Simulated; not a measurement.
# Lu2B2Al, r2SCAN: a self-consistent calculation at fixed positions

Program: an electronic-structure code (development build), plane waves with its own PAW datasets. The cell is a known structure type with other elements put in, then strained and with its atoms displaced. It was generated, and needn't be a real material.

## Input

Lengths are in Å, energies in eV and positions fractional. Keys for the starting density, mixing and convergence are left out.

```yaml
crystal:
  lattice:
    - [-0.013461, -0.057521, 3.826928]
    - [3.855763, -2.587316, 1.940006]
    - [3.912543, 2.651705, -1.968321]
  atoms:
    - { symbol: Lu, position: [0.501003, 0.687551, 0.718622] }
    - { symbol: Lu, position: [0.451861, 0.281124, 0.304323] }
    - { symbol: B, position: [0.791147, 0.649883, 0.275875] }
    - { symbol: B, position: [0.279888, 0.273202, 0.722359] }
    - { symbol: Al, position: [0.910509, 0.039311, 0.995632] }
kpoints:
  mp_grid: { grid: [6, 4, 4], shift: [0.0, 0.5, 0.5] }
magnetization:
  spin_polarized: false
scf:
  occupations: { method: fermi_dirac }
  lower_state_search: "off"
hamiltonian:
  pseudopotentials: { kind: paw }
  xc: r2scan
basis:
  ecutwfc: 500
```

## Result

- Free energy: -30341.1856 eV per cell, -6068.2371 eV per atom (its zero depends on the PAW datasets)
- Energy extrapolated to zero smearing: -30341.1455 eV per cell
- Valence electrons: 59
- k-points at the start of the run: 48
- Spin: not polarised

Electrons near each atom are the smooth valence density's integral over a sphere (radii in Å: Lu 1.40, B 1.15, Al 1.40). The spheres may overlap, only waves up to 11 Å⁻¹ are summed, and the values aren't ionic charges.

| Atom | Electrons |
|---|---|
| Lu 1 | 23.03 |
| Lu 2 | 23.11 |
| B 3 | 2.61 |
| B 4 | 2.82 |
| Al 5 | 2.50 |

Long-wave Fourier components of the smooth valence density, as its integral over the cell times exp(-iG·r), in electrons:

| h k l | d, Å | Re | Im |
|---|---|---|---|
| 0 0 1 | 4.342 | -10.1 | 0.81 |
| 0 1 0 | 4.277 | -12.0 | -1.97 |
| 0 1 1 | 3.884 | -28.3 | -0.19 |
| 1 0 -1 | 3.441 | 12.3 | 4.70 |
| 1 1 0 | 3.423 | 2.54 | 1.52 |
| 1 1 -1 | 3.123 | -31.0 | -10.7 |
| 1 0 0 | 3.033 | -33.3 | -4.79 |
| 0 1 -1 | 2.590 | 29.1 | 4.76 |
| 1 0 -2 | 2.452 | 22.8 | 6.60 |
| 1 2 0 | 2.416 | 26.6 | 9.41 |
| 1 1 1 | 2.395 | 26.3 | 4.65 |
| 1 -1 -1 | 2.385 | 22.4 | 2.46 |
| 0 1 2 | 2.331 | 21.5 | -0.87 |
| 0 2 1 | 2.301 | 20.7 | 2.23 |

This state isn't known to be the ground state.
